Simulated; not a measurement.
# Ge4Re4La2, a composed functional: a self-consistent calculation at fixed positions

Program: an electronic-structure code (development build), plane waves with its own PAW datasets. The cell is a known structure type with other elements put in, then strained and with its atoms displaced. It was generated, and needn't be a real material.

## Input

Lengths are in Å, energies in eV and positions fractional. Keys for the starting density, mixing and convergence are left out.

```yaml
crystal:
  lattice:
    - [0.102413, 4.107006, -0.014102]
    - [4.145843, 0.104652, -0.002952]
    - [2.131459, 2.141614, -10.920558]
  atoms:
    - { symbol: Ge, position: [0.602332, 0.357004, 0.288498] }
    - { symbol: Ge, position: [0.402868, 0.654068, 0.711422] }
    - { symbol: Re, position: [0.957062, 0.713426, 0.577417] }
    - { symbol: Re, position: [0.032405, 0.282778, 0.430777] }
    - { symbol: Re, position: [0.470706, 0.203257, 0.574829] }
    - { symbol: Re, position: [0.540871, 0.787823, 0.421069] }
    - { symbol: La, position: [0.168077, 0.920277, 0.169733] }
    - { symbol: La, position: [0.840295, 0.074618, 0.831664] }
    - { symbol: Ge, position: [0.705407, 0.459593, 0.070697] }
    - { symbol: Ge, position: [0.296627, 0.521402, 0.931442] }
kpoints:
  mp_grid: { grid: [5, 5, 2], shift: [0.0, 0.0, 0.5] }
magnetization:
  spin_polarized: false
scf:
  occupations: { method: fermi_dirac }
  lower_state_search: "off"
hamiltonian:
  pseudopotentials: { kind: paw }
  xc: { exchange: { b88: 0.71, pbe: 0.29 }, correlation: vwn5 }
basis:
  ecutwfc: 420
```

## Result

- Free energy: -73951.8047 eV per cell, -7395.1805 eV per atom (its zero depends on the PAW datasets)
- Energy extrapolated to zero smearing: -73951.7256 eV per cell
- Valence electrons: 138
- k-points at the start of the run: 25
- Spin: not polarised

Electrons near each atom are the smooth valence density's integral over a sphere (radii in Å: Ge 1.40, Re 1.40, La 1.40). The spheres may overlap, only waves up to 11 Å⁻¹ are summed, and the values aren't ionic charges.

| Atom | Electrons |
|---|---|
| Ge 1 | 13.56 |
| Ge 2 | 13.59 |
| Re 3 | 13.97 |
| Re 4 | 14.00 |
| Re 5 | 14.03 |
| Re 6 | 13.98 |
| La 7 | 8.35 |
| La 8 | 8.35 |
| Ge 9 | 13.27 |
| Ge 10 | 13.26 |

Long-wave Fourier components of the smooth valence density, as its integral over the cell times exp(-iG·r), in electrons:

| h k l | d, Å | Re | Im |
|---|---|---|---|
| 0 0 1 | 10.912 | -23.1 | 0.12 |
| 0 0 2 | 5.456 | 14.8 | -0.56 |
| 0 1 1 | 4.070 | -26.3 | -0.30 |
| 0 1 0 | 4.069 | -23.4 | -0.56 |
| 1 0 1 | 4.037 | 14.2 | -0.77 |
| 1 0 0 | 4.027 | -18.3 | 1.62 |
| 0 0 3 | 3.637 | 2.96 | 0.24 |
| 0 1 2 | 3.601 | 1.95 | -2.63 |
| 0 1 -1 | 3.598 | 1.68 | -1.57 |
| 1 0 2 | 3.584 | 11.7 | -0.15 |
| 1 0 -1 | 3.564 | -11.8 | -1.73 |
| 0 1 3 | 3.006 | -11.6 | 1.56 |
| 0 1 -2 | 3.003 | -12.6 | -1.90 |
| 1 0 3 | 2.999 | -7.38 | 0.32 |

This state isn't known to be the ground state.
